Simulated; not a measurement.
# Te6As4, PBEsol: a self-consistent calculation at fixed positions

Program: an electronic-structure code (development build), plane waves with its own PAW datasets. The cell is strained, with displaced atoms. It was generated, and needn't be a real material.

## Input

Lengths are in Å, energies in eV and positions fractional. Keys for the starting density, mixing and convergence are left out.

```yaml
crystal:
  lattice:
    - [0.102279, 4.040535, 0.017766]
    - [6.821316, -1.83722, -0.113803]
    - [0.968772, -0.021649, -9.741279]
  atoms:
    - { symbol: Te, position: [0.374114, 0.738441, 0.966413] }
    - { symbol: Te, position: [0.626708, 0.251542, 0.036762] }
    - { symbol: Te, position: [0.782095, 0.56339, 0.660323] }
    - { symbol: Te, position: [0.221218, 0.441932, 0.341903] }
    - { symbol: As, position: [0.610745, 0.226117, 0.549501] }
    - { symbol: As, position: [0.380895, 0.771701, 0.443611] }
    - { symbol: Te, position: [0.036006, 0.052914, 0.719557] }
    - { symbol: Te, position: [0.954823, 0.933903, 0.279493] }
    - { symbol: As, position: [0.206091, 0.415084, 0.860169] }
    - { symbol: As, position: [0.794261, 0.591345, 0.144696] }
kpoints:
  mp_grid: { grid: [5, 3, 2], shift: [0.0, 0.0, 0.5] }
magnetization:
  spin_polarized: false
scf:
  occupations: { method: fermi_dirac }
  lower_state_search: "off"
hamiltonian:
  pseudopotentials: { kind: paw }
  xc: pbesol
basis:
  ecutwfc: 420
```

## Result

- Free energy: -60660.8987 eV per cell, -6066.0899 eV per atom (its zero depends on the PAW datasets)
- Energy extrapolated to zero smearing: -60660.8850 eV per cell
- Valence electrons: 156
- k-points at the start of the run: 15
- Spin: not polarised

Electrons near each atom are the smooth valence density's integral over a sphere (radii in Å: Te 1.40, As 1.40). The spheres may overlap, only waves up to 11 Å⁻¹ are summed, and the values aren't ionic charges.

| Atom | Electrons |
|---|---|
| Te 1 | 14.12 |
| Te 2 | 14.09 |
| Te 3 | 14.06 |
| Te 4 | 14.10 |
| As 5 | 13.82 |
| As 6 | 13.89 |
| Te 7 | 14.02 |
| Te 8 | 14.07 |
| As 9 | 13.95 |
| As 10 | 13.96 |

Long-wave Fourier components of the smooth valence density, as its integral over the cell times exp(-iG·r), in electrons:

| h k l | d, Å | Re | Im |
|---|---|---|---|
| 0 0 1 | 9.725 | -1.64 | -1.04 |
| 0 1 0 | 6.821 | -20.4 | 1.96 |
| 0 1 1 | 5.912 | 4.80 | 0.20 |
| 0 1 -1 | 5.306 | -24.0 | -0.30 |
| 0 0 2 | 4.862 | 3.08 | 0.55 |
| 0 1 2 | 4.193 | -12.7 | -3.19 |
| 1 0 0 | 3.927 | -0.60 | 0.17 |
| 1 -1 0 | 3.816 | 0.07 | 0.05 |
| 0 1 -2 | 3.761 | 2.36 | -0.81 |
| 1 0 1 | 3.671 | 1.37 | 0.74 |
| 1 0 -1 | 3.612 | -4.17 | -0.51 |
| 1 -1 -1 | 3.604 | -0.73 | 0.68 |
| 1 -1 1 | 3.503 | -0.92 | 1.60 |
| 0 2 0 | 3.411 | -1.57 | -1.21 |

This state isn't known to be the ground state.
